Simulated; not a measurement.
# Au2InLu, a composed functional: a self-consistent calculation at fixed positions

Program: an electronic-structure code (development build), plane waves with its own PAW datasets. The cell is strained, with displaced atoms. It was generated, and needn't be a real material.

## Input

Lengths are in Å, energies in eV and positions fractional. Keys for the starting density, mixing and convergence are left out.

```yaml
crystal:
  lattice:
    - [-0.011784, 3.422789, 3.436642]
    - [3.442011, -0.025364, 3.450222]
    - [3.419217, 3.413577, -0.002571]
  atoms:
    - { symbol: Au, position: [0.230572, 0.312179, 0.232023] }
    - { symbol: Au, position: [0.759232, 0.766844, 0.75707] }
    - { symbol: In, position: [0.97413, 0.032747, 0.976177] }
    - { symbol: Lu, position: [0.467981, 0.537673, 0.521879] }
kpoints:
  mp_grid: { grid: [5, 5, 5], shift: [0.0, 0.5, 0.0] }
magnetization:
  spin_polarized: false
scf:
  occupations: { method: fermi_dirac }
  lower_state_search: "off"
hamiltonian:
  pseudopotentials: { kind: paw }
  xc: { exchange: r2scan, correlation: pbe }
basis:
  ecutwfc: 500
```

## Result

- Free energy: -46679.0056 eV per cell, -11669.7514 eV per atom (its zero depends on the PAW datasets)
- Energy extrapolated to zero smearing: -46678.9785 eV per cell
- Valence electrons: 76
- k-points at the start of the run: 63
- Spin: not polarised

Electrons near each atom are the smooth valence density's integral over a sphere (radii in Å: Au 1.40, In 1.40, Lu 1.40). The spheres may overlap, only waves up to 11 Å⁻¹ are summed, and the values aren't ionic charges.

| Atom | Electrons |
|---|---|
| Au 1 | 17.95 |
| Au 2 | 17.96 |
| In 3 | 11.49 |
| Lu 4 | 22.88 |

Long-wave Fourier components of the smooth valence density, as its integral over the cell times exp(-iG·r), in electrons:

| h k l | d, Å | Re | Im |
|---|---|---|---|
| 0 1 0 | 3.993 | -14.0 | 3.72 |
| 1 0 0 | 3.972 | -7.55 | -2.36 |
| 0 0 1 | 3.958 | -8.06 | 4.17 |
| 1 1 1 | 3.954 | -10.9 | 4.50 |
| 1 1 0 | 3.445 | 1.32 | 4.63 |
| 0 1 1 | 3.436 | 0.04 | -1.69 |
| 1 0 1 | 3.431 | 0.67 | 2.05 |
| 1 -1 0 | 2.440 | 36.9 | 13.6 |
| 1 2 1 | 2.437 | 36.8 | -14.4 |
| 0 1 -1 | 2.437 | 38.2 | -8.73 |
| 1 0 -1 | 2.429 | 38.8 | 4.95 |
| 2 1 1 | 2.425 | 39.1 | -0.76 |
| 1 1 2 | 2.416 | 38.3 | -5.71 |
| 1 2 0 | 2.082 | -5.14 | 0.96 |

This state isn't known to be the ground state.
